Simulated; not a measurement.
# KIr4Br8, a composed functional: a self-consistent calculation at fixed positions

Program: an electronic-structure code (development build), plane waves with its own PAW datasets. The cell is a known structure type with other elements put in, then strained and with its atoms displaced. It was generated, and needn't be a real material.

## Input

Lengths are in Å, energies in eV and positions fractional. Keys for the starting density, mixing and convergence are left out.

```yaml
crystal:
  lattice:
    - [0.031579, -0.035191, 4.14184]
    - [6.390017, -6.142759, 2.17744]
    - [6.654118, 6.438439, -2.076682]
  atoms:
    - { symbol: K, position: [0.517191, 0.006759, 0.002435] }
    - { symbol: Ir, position: [0.170237, 0.184187, 0.525657] }
    - { symbol: Ir, position: [0.335594, 0.481002, 0.187349] }
    - { symbol: Ir, position: [0.840924, 0.817977, 0.502111] }
    - { symbol: Ir, position: [0.624689, 0.527105, 0.811406] }
    - { symbol: Br, position: [0.555443, 0.294413, 0.389026] }
    - { symbol: Br, position: [0.854232, 0.607064, 0.302402] }
    - { symbol: Br, position: [0.459402, 0.714868, 0.619835] }
    - { symbol: Br, position: [0.165389, 0.374066, 0.709396] }
    - { symbol: Br, position: [0.793459, 0.056853, 0.647095] }
    - { symbol: Br, position: [0.853929, 0.340994, 0.056854] }
    - { symbol: Br, position: [0.19958, 0.943465, 0.3528] }
    - { symbol: Br, position: [0.151929, 0.638058, 0.950387] }
kpoints:
  mp_grid: { grid: [5, 2, 2], shift: [0.0, 0.5, 0.5] }
magnetization:
  spin_polarized: false
scf:
  occupations: { method: fermi_dirac }
  lower_state_search: "off"
hamiltonian:
  pseudopotentials: { kind: paw }
  xc: { exchange: r2scan, correlation: pbe }
basis:
  ecutwfc: 500
```

## Result

- Free energy: -71668.6027 eV per cell, -5512.9694 eV per atom (its zero depends on the PAW datasets)
- Energy extrapolated to zero smearing: -71668.4788 eV per cell
- Valence electrons: 133
- k-points at the start of the run: 10
- Spin: not polarised

Electrons near each atom are the smooth valence density's integral over a sphere (radii in Å: K 1.40, Ir 1.40, Br 1.40). The spheres may overlap, only waves up to 11 Å⁻¹ are summed, and the values aren't ionic charges.

| Atom | Electrons |
|---|---|
| K 1 | 7.78 |
| Ir 2 | 15.89 |
| Ir 3 | 15.87 |
| Ir 4 | 15.87 |
| Ir 5 | 15.85 |
| Br 6 | 6.28 |
| Br 7 | 6.18 |
| Br 8 | 6.39 |
| Br 9 | 6.23 |
| Br 10 | 6.24 |
| Br 11 | 6.14 |
| Br 12 | 6.15 |
| Br 13 | 6.21 |

Long-wave Fourier components of the smooth valence density, as its integral over the cell times exp(-iG·r), in electrons:

| h k l | d, Å | Re | Im |
|---|---|---|---|
| 0 0 1 | 9.251 | -20.3 | 2.79 |
| 0 1 0 | 8.832 | -18.6 | -0.61 |
| 0 1 1 | 6.516 | -26.2 | 0.91 |
| 0 1 -1 | 6.267 | -22.2 | -1.90 |
| 0 0 2 | 4.626 | 11.6 | -4.75 |
| 0 2 0 | 4.416 | 11.1 | -1.37 |
| 0 1 2 | 4.165 | 24.8 | -2.88 |
| 0 2 1 | 4.047 | 40.2 | -4.57 |
| 0 1 -2 | 4.034 | 40.1 | 2.33 |
| 1 1 0 | 3.965 | -4.34 | 2.63 |
| 1 1 -1 | 3.953 | -4.98 | 0.86 |
| 1 0 -1 | 3.929 | -4.34 | 1.56 |
| 0 2 -1 | 3.926 | 20.7 | 0.87 |
| 1 0 0 | 3.911 | -4.41 | -1.61 |

This state isn't known to be the ground state.
